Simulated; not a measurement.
# Na2Cl6, r2SCAN: a self-consistent calculation at fixed positions

Program: an electronic-structure code (development build), plane waves with its own PAW datasets. The cell is a known structure type with other elements put in, then strained and with its atoms displaced. It was generated, and needn't be a real material.

## Input

Lengths are in Å, energies in eV and positions fractional. Keys for the starting density, mixing and convergence are left out.

```yaml
crystal:
  lattice:
    - [3.635618, 6.280055, 0.072613]
    - [-3.612755, 6.266854, 0.071311]
    - [0.000739, 0.047157, 4.110198]
  atoms:
    - { symbol: Na, position: [0.307368, 0.352204, 0.329004] }
    - { symbol: Na, position: [0.626112, 0.701239, 0.863967] }
    - { symbol: Cl, position: [0.440503, 0.882351, 0.252225] }
    - { symbol: Cl, position: [0.121443, 0.217309, 0.70767] }
    - { symbol: Cl, position: [0.75395, 0.350692, 0.281476] }
    - { symbol: Cl, position: [0.614752, 0.055396, 0.751814] }
    - { symbol: Cl, position: [0.921356, 0.709379, 0.27493] }
    - { symbol: Cl, position: [0.273069, 0.603715, 0.802037] }
kpoints:
  mp_grid: { grid: [3, 3, 5], shift: [0.5, 0.0, 0.0] }
magnetization:
  spin_polarized: false
scf:
  occupations: { method: cold, width: 0.2125 }
  lower_state_search: "off"
hamiltonian:
  pseudopotentials: { kind: paw }
  xc: r2scan
basis:
  ecutwfc: 500
```

## Result

- Free energy: -9481.3811 eV per cell, -1185.1726 eV per atom (its zero depends on the PAW datasets)
- Energy extrapolated to zero smearing: -9481.3772 eV per cell
- Valence electrons: 60
- k-points at the start of the run: 23
- Spin: not polarised

Electrons near each atom are the smooth valence density's integral over a sphere (radii in Å: Na 1.40, Cl 1.28). The spheres may overlap, only waves up to 11 Å⁻¹ are summed, and the values aren't ionic charges.

| Atom | Electrons |
|---|---|
| Na 1 | 8.35 |
| Na 2 | 8.70 |
| Cl 3 | 6.12 |
| Cl 4 | 5.98 |
| Cl 5 | 5.97 |
| Cl 6 | 6.01 |
| Cl 7 | 5.99 |
| Cl 8 | 6.04 |

Long-wave Fourier components of the smooth valence density, as its integral over the cell times exp(-iG·r), in electrons:

| h k l | d, Å | Re | Im |
|---|---|---|---|
| 1 0 0 | 6.286 | -9.72 | -1.32 |
| 1 1 0 | 6.272 | -11.8 | -0.61 |
| 0 1 0 | 6.266 | -5.81 | 1.99 |
| 0 0 1 | 4.109 | -0.07 | -1.19 |
| 2 1 0 | 3.628 | 10.2 | 3.83 |
| 1 -1 0 | 3.624 | 4.06 | 7.99 |
| 1 2 0 | 3.616 | 0.00 | -5.58 |
| 1 1 1 | 3.474 | 4.61 | -4.01 |
| 1 0 1 | 3.458 | -4.68 | 2.68 |
| 0 1 1 | 3.454 | -3.52 | 13.0 |
| 1 0 -1 | 3.421 | -2.41 | 7.02 |
| 0 1 -1 | 3.419 | 3.61 | 4.89 |
| 1 1 -1 | 3.402 | -2.68 | -5.95 |
| 2 0 0 | 3.143 | -6.97 | -2.86 |

This state isn't known to be the ground state.
